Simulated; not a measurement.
# SbP2O8Ca, a composed functional: a self-consistent calculation at fixed positions

Program: an electronic-structure code (development build), plane waves with its own PAW datasets. The cell is a known structure type with other elements put in, at an estimated volume. It was generated, and needn't be a real material.

## Input

Lengths are in Å, energies in eV and positions fractional. Keys for the starting density, mixing and convergence are left out.

```yaml
crystal:
  lattice:
    - [4.558581, 0.0, 0.0]
    - [-2.279291, 3.947851, 0.0]
    - [0.0, 0.0, 8.717297]
  atoms:
    - { symbol: Sb, position: [0.0, 0.0, 0.5] }
    - { symbol: P, position: [0.33333, 0.66667, 0.6881] }
    - { symbol: P, position: [0.66667, 0.33333, 0.3119] }
    - { symbol: O, position: [0.33333, 0.66667, 0.848] }
    - { symbol: O, position: [0.66667, 0.33333, 0.152] }
    - { symbol: O, position: [0.351, 0.056, 0.3754] }
    - { symbol: O, position: [0.944, 0.295, 0.3754] }
    - { symbol: O, position: [0.705, 0.649, 0.3754] }
    - { symbol: O, position: [0.649, 0.944, 0.6246] }
    - { symbol: O, position: [0.056, 0.705, 0.6246] }
    - { symbol: O, position: [0.295, 0.351, 0.6246] }
    - { symbol: Ca, position: [0.0, 0.0, 0.0] }
kpoints:
  mp_grid: { grid: [5, 5, 2], shift: [0.0, 0.0, 0.0] }
magnetization:
  spin_polarized: false
scf:
  occupations: { method: fermi_dirac, width: 0.132 }
  lower_state_search: "off"
hamiltonian:
  pseudopotentials: { kind: paw }
  xc: { exchange: { b88: 0.42, slater: 0.58 }, correlation: pbe }
basis:
  ecutwfc: 420
```

## Result

- Free energy: -14065.5246 eV per cell, -1172.1270 eV per atom (its zero depends on the PAW datasets)
- Energy extrapolated to zero smearing: -14065.4412 eV per cell
- Valence electrons: 83
- k-points at the start of the run: 10
- Spin: not polarised

Electrons near each atom are the smooth valence density's integral over a sphere (radii in Å: Sb 1.40, P 1.39, O 0.95, Ca 1.40). The spheres may overlap, only waves up to 11 Å⁻¹ are summed, and the values aren't ionic charges.

| Atom | Electrons |
|---|---|
| Sb 1 | 15.32 |
| P 2 | 11.85 |
| P 3 | 11.85 |
| O 4 | 6.00 |
| O 5 | 6.00 |
| O 6 | 6.12 |
| O 7 | 6.12 |
| O 8 | 6.12 |
| O 9 | 6.12 |
| O 10 | 6.12 |
| O 11 | 6.12 |
| Ca 12 | 8.23 |

Long-wave Fourier components of the smooth valence density, as its integral over the cell times exp(-iG·r), in electrons:

| h k l | d, Å | Re | Im |
|---|---|---|---|
| 0 0 1 | 8.717 | -25.9 | 0.00 |
| 0 0 2 | 4.359 | 10.7 | 0.00 |
| 0 1 0 | 3.948 | 10.1 | 0.00 |
| 1 -1 0 | 3.948 | 10.1 | 0.00 |
| 1 0 0 | 3.948 | 10.1 | 0.00 |
| 0 1 1 | 3.596 | -20.0 | 0.00 |
| 0 1 -1 | 3.596 | 7.86 | 0.00 |
| 1 -1 1 | 3.596 | -20.0 | 0.00 |
| 1 -1 -1 | 3.596 | 7.86 | 0.00 |
| 1 0 1 | 3.596 | 7.86 | 0.00 |
| 1 0 -1 | 3.596 | -20.0 | 0.00 |
| 0 1 2 | 2.926 | 15.4 | 0.00 |
| 0 1 -2 | 2.926 | 17.6 | 0.00 |
| 1 0 2 | 2.926 | 17.6 | 0.00 |

This state isn't known to be the ground state.
